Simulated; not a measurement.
# YB12, a composed functional: a self-consistent calculation at fixed positions

Program: an electronic-structure code (development build), plane waves with its own PAW datasets. The cell is strained, with displaced atoms. It was generated, and needn't be a real material.

## Input

Lengths are in Å, energies in eV and positions fractional. Keys for the starting density, mixing and convergence are left out.

```yaml
crystal:
  lattice:
    - [-0.065062, 3.69856, 3.686223]
    - [3.641201, -0.028163, 3.649324]
    - [3.787348, 3.807808, -0.17431]
  atoms:
    - { symbol: "Y", position: [0.009159, 0.01506, 0.972533] }
    - { symbol: B, position: [0.865455, 0.512292, 0.495515] }
    - { symbol: B, position: [0.845576, 0.518934, 0.146343] }
    - { symbol: B, position: [0.516204, 0.841309, 0.145186] }
    - { symbol: B, position: [0.525611, 0.847461, 0.51515] }
    - { symbol: B, position: [0.167232, 0.493523, 0.50904] }
    - { symbol: B, position: [0.443807, 0.19395, 0.498272] }
    - { symbol: B, position: [0.520478, 0.165949, 0.817649] }
    - { symbol: B, position: [0.189276, 0.496488, 0.838853] }
    - { symbol: B, position: [0.14193, 0.850241, 0.505944] }
    - { symbol: B, position: [0.459614, 0.543839, 0.881693] }
    - { symbol: B, position: [0.541866, 0.43951, 0.163443] }
    - { symbol: B, position: [0.823339, 0.171614, 0.487125] }
kpoints:
  mp_grid: { grid: [4, 4, 4], shift: [0.5, 0.5, 0.5] }
magnetization:
  spin_polarized: false
scf:
  occupations: { method: methfessel_paxton, width: 0.1276 }
  lower_state_search: "off"
hamiltonian:
  pseudopotentials: { kind: paw }
  xc: { exchange: { slater: 0.37, rpbe: 0.63 }, correlation: vwn5 }
basis:
  ecutwfc: 420
```

## Result

- Free energy: -5723.8503 eV per cell, -440.2962 eV per atom (its zero depends on the PAW datasets)
- Energy extrapolated to zero smearing: -5723.8499 eV per cell
- Valence electrons: 47
- k-points at the start of the run: 32
- Spin: not polarised

Electrons near each atom are the smooth valence density's integral over a sphere (radii in Å: Y 1.40, B 1.15). The spheres may overlap, only waves up to 11 Å⁻¹ are summed, and the values aren't ionic charges.

| Atom | Electrons |
|---|---|
| Y 1 | 9.14 |
| B 2 | 3.31 |
| B 3 | 3.37 |
| B 4 | 3.12 |
| B 5 | 3.31 |
| B 6 | 3.77 |
| B 7 | 3.88 |
| B 8 | 3.33 |
| B 9 | 3.48 |
| B 10 | 3.21 |
| B 11 | 3.45 |
| B 12 | 3.57 |
| B 13 | 3.35 |

Long-wave Fourier components of the smooth valence density, as its integral over the cell times exp(-iG·r), in electrons:

| h k l | d, Å | Re | Im |
|---|---|---|---|
| 0 0 1 | 4.503 | 1.94 | 1.47 |
| 1 0 0 | 4.333 | 1.84 | -0.58 |
| 0 1 0 | 4.275 | 1.40 | -1.12 |
| 1 1 1 | 4.233 | 3.19 | -0.40 |
| 1 0 1 | 3.765 | 6.43 | 0.99 |
| 1 1 0 | 3.749 | 5.16 | 0.32 |
| 0 1 1 | 3.742 | 4.80 | 1.52 |
| 1 0 -1 | 2.725 | -0.30 | -0.48 |
| 0 1 -1 | 2.705 | 1.24 | -0.87 |
| 1 1 2 | 2.681 | 0.71 | 1.65 |
| 1 -1 0 | 2.628 | 1.56 | 0.00 |
| 2 1 1 | 2.610 | 0.79 | -0.31 |
| 1 2 1 | 2.578 | 0.07 | -0.21 |
| 1 1 -1 | 2.324 | 6.71 | -1.54 |

This state isn't known to be the ground state.
